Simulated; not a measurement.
# K4Ag2P2, a composed functional: a self-consistent calculation at fixed positions

Program: an electronic-structure code (development build), plane waves with its own PAW datasets. The cell is a known structure type with other elements put in, then strained and with its atoms displaced. It was generated, and needn't be a real material.

## Input

Lengths are in Å, energies in eV and positions fractional. Keys for the starting density, mixing and convergence are left out.

```yaml
crystal:
  lattice:
    - [5.030935, 3.927069, -0.16165]
    - [4.98945, -3.874584, -0.071929]
    - [0.140334, 0.068197, -5.887151]
  atoms:
    - { symbol: K, position: [0.698759, 0.941788, 0.753] }
    - { symbol: K, position: [0.308662, 0.032604, 0.268431] }
    - { symbol: K, position: [0.948656, 0.687317, 0.229541] }
    - { symbol: K, position: [0.012625, 0.315076, 0.76419] }
    - { symbol: Ag, position: [0.528953, 0.481103, 0.020533] }
    - { symbol: Ag, position: [0.477193, 0.521249, 0.478571] }
    - { symbol: P, position: [0.247294, 0.757354, 0.733228] }
    - { symbol: P, position: [0.759819, 0.216139, 0.257515] }
kpoints:
  mp_grid: { grid: [2, 2, 2], shift: [0, 0, 0] }
magnetization:
  spin_polarized: false
scf:
  occupations: { method: fermi_dirac }
hamiltonian:
  pseudopotentials: { kind: paw }
  xc:
    exchange: pbe
    correlation: pbe
    exx: { coeff: 0.439, omega: 0.273 }
basis:
  ecutwfc: 420
```

## Result

The hybrid ran on the mesh above. Its free energy and density were then corrected to a 3×3×3 mesh, by adding the change that a PBE run showed between the two meshes.

- Free energy: -22865.3151 eV per cell, -2858.1644 eV per atom (its zero depends on the PAW datasets)
- Valence electrons: 84
- k-points at the start of the run: 8
- Spin: not polarised

Electrons near each atom are the smooth valence density's integral over a sphere (radii in Å: K 1.40, Ag 1.40, P 1.39). The spheres may overlap, only waves up to 11 Å⁻¹ are summed, and the values aren't ionic charges.

| Atom | Electrons |
|---|---|
| K 1 | 7.84 |
| K 2 | 7.85 |
| K 3 | 7.84 |
| K 4 | 7.84 |
| Ag 5 | 18.13 |
| Ag 6 | 18.21 |
| P 7 | 4.42 |
| P 8 | 4.43 |

Long-wave Fourier components of the smooth valence density, as the integral over the cell of the density times exp(-iG·r), in electrons:

| h k l | d, Å | Re | Im |
|---|---|---|---|
| 1 0 0 | 6.182 | -23.9 | 2.54 |
| 0 1 0 | 6.124 | -24.3 | 1.53 |
| 0 0 1 | 5.881 | 0.27 | -4.39 |
| 1 1 0 | 5.006 | 24.0 | -1.80 |
| 1 0 1 | 4.365 | -1.24 | 10.7 |
| 0 1 1 | 4.265 | 0.54 | -0.47 |
| 0 1 -1 | 4.219 | -3.08 | -6.69 |
| 1 0 -1 | 4.164 | 4.69 | 1.68 |
| 1 1 1 | 3.903 | -0.36 | -3.60 |
| 1 -1 0 | 3.900 | 19.3 | 0.07 |
| 1 1 -1 | 3.727 | -1.32 | 2.97 |
| 1 -1 1 | 3.285 | -20.4 | -10.8 |
| 1 -1 -1 | 3.217 | 20.4 | -3.39 |
| 2 0 0 | 3.091 | 22.1 | 1.88 |

This state isn't known to be the ground state.
